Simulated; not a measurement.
# BiRb2NaF6, r2SCAN: a self-consistent calculation at fixed positions

Program: an electronic-structure code (development build), plane waves with its own PAW datasets. The cell is disordered. It was generated, and needn't be a real material.

## Input

Lengths are in Å, energies in eV and positions fractional. Keys for the starting density, mixing and convergence are left out.

```yaml
crystal:
  lattice:
    - [6.019093, -0.492577, -0.077946]
    - [-1.086616, 4.790346, -1.367702]
    - [0.37377, -0.680506, 6.649757]
  atoms:
    - { symbol: Bi, position: [0.43487, 0.209961, 0.42718] }
    - { symbol: Rb, position: [0.147259, 0.575468, 0.059539] }
    - { symbol: Rb, position: [0.713095, 0.910677, 0.64609] }
    - { symbol: Na, position: [0.739759, 0.924812, 0.144147] }
    - { symbol: F, position: [0.434642, 0.30327, 0.789946] }
    - { symbol: F, position: [0.006705, 0.369709, 0.382448] }
    - { symbol: F, position: [0.129102, 0.53424, 0.640182] }
    - { symbol: F, position: [0.166643, 0.852197, 0.58868] }
    - { symbol: F, position: [0.156291, 0.212611, 0.65029] }
    - { symbol: F, position: [0.293477, 0.572452, 0.432283] }
kpoints:
  mp_grid: { grid: [3, 4, 3], shift: [0.5, 0.0, 0.0] }
magnetization:
  spin_polarized: false
scf:
  occupations: { method: fermi_dirac }
  lower_state_search: "off"
hamiltonian:
  pseudopotentials: { kind: paw }
  xc: r2scan
basis:
  ecutwfc: 500
```

## Result

- Free energy: -25299.9536 eV per cell, -2529.9954 eV per atom (its zero depends on the PAW datasets)
- Energy extrapolated to zero smearing: -25299.8991 eV per cell
- Valence electrons: 84
- k-points at the start of the run: 19
- Spin: not polarised

Electrons near each atom are the smooth valence density's integral over a sphere (radii in Å: Bi 1.40, Rb 1.40, Na 1.40, F 0.96). The spheres may overlap, only waves up to 11 Å⁻¹ are summed, and the values aren't ionic charges.

| Atom | Electrons |
|---|---|
| Bi 1 | 12.78 |
| Rb 2 | 7.52 |
| Rb 3 | 7.51 |
| Na 4 | 8.23 |
| F 5 | 6.74 |
| F 6 | 6.75 |
| F 7 | 6.75 |
| F 8 | 6.69 |
| F 9 | 6.76 |
| F 10 | 6.80 |

Long-wave Fourier components of the smooth valence density, as its integral over the cell times exp(-iG·r), in electrons:

| h k l | d, Å | Re | Im |
|---|---|---|---|
| 0 0 1 | 6.197 | -27.1 | 4.50 |
| 1 0 0 | 5.777 | 1.17 | -21.0 |
| 0 1 -1 | 4.562 | -0.31 | 8.80 |
| 0 1 0 | 4.529 | -4.02 | -8.85 |
| 1 0 -1 | 4.364 | -7.34 | 14.8 |
| 1 -1 0 | 4.199 | -1.75 | 10.6 |
| 1 0 1 | 4.100 | 8.22 | 16.3 |
| 1 -1 1 | 4.099 | 7.80 | 10.7 |
| 1 1 -1 | 3.219 | 2.32 | -0.62 |
| 0 1 -2 | 3.172 | -22.1 | 17.3 |
| 1 1 0 | 3.151 | -13.9 | 25.3 |
| 0 1 1 | 3.139 | 4.86 | 7.64 |
| 0 0 2 | 3.099 | 3.83 | -10.2 |
| 1 -1 -1 | 3.071 | -4.47 | -3.70 |

This state isn't known to be the ground state.
